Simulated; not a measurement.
# SeCl2O2, r2SCAN: a self-consistent calculation at fixed positions

Program: an electronic-structure code (development build), plane waves with its own PAW datasets. The cell is a known structure type with other elements put in, at an estimated volume. It was generated, and needn't be a real material.

## Input

Lengths are in Å, energies in eV and positions fractional. Keys for the starting density, mixing and convergence are left out.

```yaml
crystal:
  lattice:
    - [0.0, 3.746859, 0.0]
    - [3.746859, 0.0, 0.0]
    - [1.87343, 1.87343, -5.880287]
  atoms:
    - { symbol: Se, position: [0.0, 0.0, 0.0] }
    - { symbol: Cl, position: [0.353, 0.353, 0.294] }
    - { symbol: Cl, position: [0.647, 0.647, 0.706] }
    - { symbol: O, position: [0.5, 0.0, 0.0] }
    - { symbol: O, position: [0.0, 0.5, 0.0] }
kpoints:
  mp_grid: { grid: [5, 5, 3], shift: [0.0, 0.0, 0.5] }
magnetization:
  spin_polarized: false
scf:
  occupations: { method: fermi_dirac }
  lower_state_search: "off"
hamiltonian:
  pseudopotentials: { kind: paw }
  xc: r2scan
basis:
  ecutwfc: 500
```

## Result

- Free energy: -8773.2001 eV per cell, -1754.6400 eV per atom (its zero depends on the PAW datasets)
- Energy extrapolated to zero smearing: -8773.0715 eV per cell
- Valence electrons: 42
- k-points at the start of the run: 24
- Spin: not polarised

Electrons near each atom are the smooth valence density's integral over a sphere (radii in Å: Se 1.40, Cl 1.28, O 0.95). The spheres may overlap, only waves up to 11 Å⁻¹ are summed, and the values aren't ionic charges.

| Atom | Electrons |
|---|---|
| Se 1 | 15.77 |
| Cl 2 | 5.98 |
| Cl 3 | 5.98 |
| O 4 | 5.65 |
| O 5 | 5.65 |

Long-wave Fourier components of the smooth valence density, as its integral over the cell times exp(-iG·r), in electrons:

| h k l | d, Å | Re | Im |
|---|---|---|---|
| 0 0 1 | 5.880 | 21.7 | 0.00 |
| 0 1 0 | 3.570 | 6.55 | 0.00 |
| 0 1 1 | 3.570 | 6.55 | 0.00 |
| 1 0 0 | 3.570 | 6.55 | 0.00 |
| 1 0 1 | 3.570 | 6.55 | 0.00 |
| 0 0 2 | 2.940 | 13.4 | 0.00 |
| 0 1 2 | 2.709 | 15.4 | 0.00 |
| 1 0 2 | 2.709 | 15.4 | 0.00 |
| 0 1 -1 | 2.709 | 15.4 | 0.00 |
| 1 0 -1 | 2.709 | 15.4 | 0.00 |
| 1 -1 0 | 2.649 | 7.37 | 0.00 |
| 1 1 1 | 2.649 | 7.36 | 0.00 |
| 1 -1 1 | 2.416 | 0.56 | 0.00 |
| 1 -1 -1 | 2.416 | 0.56 | 0.00 |

This state isn't known to be the ground state.
